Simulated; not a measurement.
# Os2Si2Sm, r2SCAN +U: a self-consistent calculation at fixed positions

Program: an electronic-structure code (development build), plane waves with its own PAW datasets. The cell is strained, with displaced atoms. It was generated, and needn't be a real material.

## Input

Lengths are in Å, energies in eV and positions fractional. Keys for the starting density, mixing and convergence are left out.

```yaml
crystal:
  lattice:
    - [-0.000369, 4.122082, 0.017164]
    - [4.131844, -0.000369, -0.007735]
    - [2.074884, 2.040561, -4.880649]
  atoms:
    - { symbol: Os, position: [0.769493, 0.257324, 0.500854], spin: 2.0 }
    - { symbol: Os, position: [0.286541, 0.786048, 0.489747], spin: -2.0 }
    - { symbol: Si, position: [0.374105, 0.376434, 0.255394] }
    - { symbol: Si, position: [0.626612, 0.631586, 0.775735] }
    - { symbol: Sm, position: [0.029821, 0.001918, 0.982201], spin: 5.0 }
kpoints:
  mp_grid: { grid: [5, 5, 4], shift: [0.5, 0.0, 0.0] }
magnetization:
  spin_polarized: true
scf:
  occupations: { method: gaussian, width: 0.0345 }
hamiltonian:
  pseudopotentials: { kind: paw }
  xc: r2scan
  hubbard:
    projectors: all-electron-ortho-atomic
    sites:
      - { species: Os, l: d, u_eff: 0.92 }
      - { species: Sm, l: f, u_eff: 2.32 }
basis:
  ecutwfc: 500
```

## Result

- Free energy: -32332.1857 eV per cell, -6466.4371 eV per atom (its zero depends on the PAW datasets)
- Energy extrapolated to zero smearing: -32332.1847 eV per cell
- Valence electrons: 56
- k-points at the start of the run: 51
- Spin: collinear
- Total spin moment of the cell: about 5.4 μB

Electrons near each atom are the smooth valence density's integral over a sphere (radii in Å: Os 1.40, Si 1.40, Sm 1.40). The spheres may overlap, only waves up to 11 Å⁻¹ are summed, and the values aren't ionic charges. The spin moments are the program's own, from other spheres that don't overlap.

| Atom | Electrons | Spin moment, μB |
|---|---|---|
| Os 1 | 15.16 | -0.07 |
| Os 2 | 15.18 | -0.06 |
| Si 3 | 4.31 | 0.00 |
| Si 4 | 3.98 | 0.00 |
| Sm 5 | 13.72 | 5.30 |

Long-wave Fourier components of the smooth valence density, as the integral over the cell of the density times exp(-iG·r), in electrons:

| h k l | d, Å | Re | Im |
|---|---|---|---|
| 0 0 1 | 4.885 | -13.2 | 0.57 |
| 0 1 1 | 3.811 | 6.50 | 1.55 |
| 1 0 0 | 3.809 | 6.61 | -1.76 |
| 0 1 0 | 3.800 | 10.0 | -0.34 |
| 1 0 1 | 3.787 | 8.15 | -0.57 |
| 1 -1 0 | 2.918 | -7.45 | -0.71 |
| 1 1 1 | 2.918 | -6.57 | 3.99 |
| 1 0 -1 | 2.566 | 9.12 | -2.34 |
| 0 1 2 | 2.562 | 8.16 | 1.34 |
| 0 1 -1 | 2.553 | 6.14 | -0.52 |
| 1 0 2 | 2.545 | 8.18 | 0.09 |
| 1 -1 -1 | 2.515 | 21.6 | -3.01 |
| 1 1 0 | 2.509 | 20.8 | -5.89 |
| 1 1 2 | 2.502 | 21.4 | -3.58 |

This state isn't known to be the ground state. An open f shell has many self-consistent states, and a run often ends in a higher one.
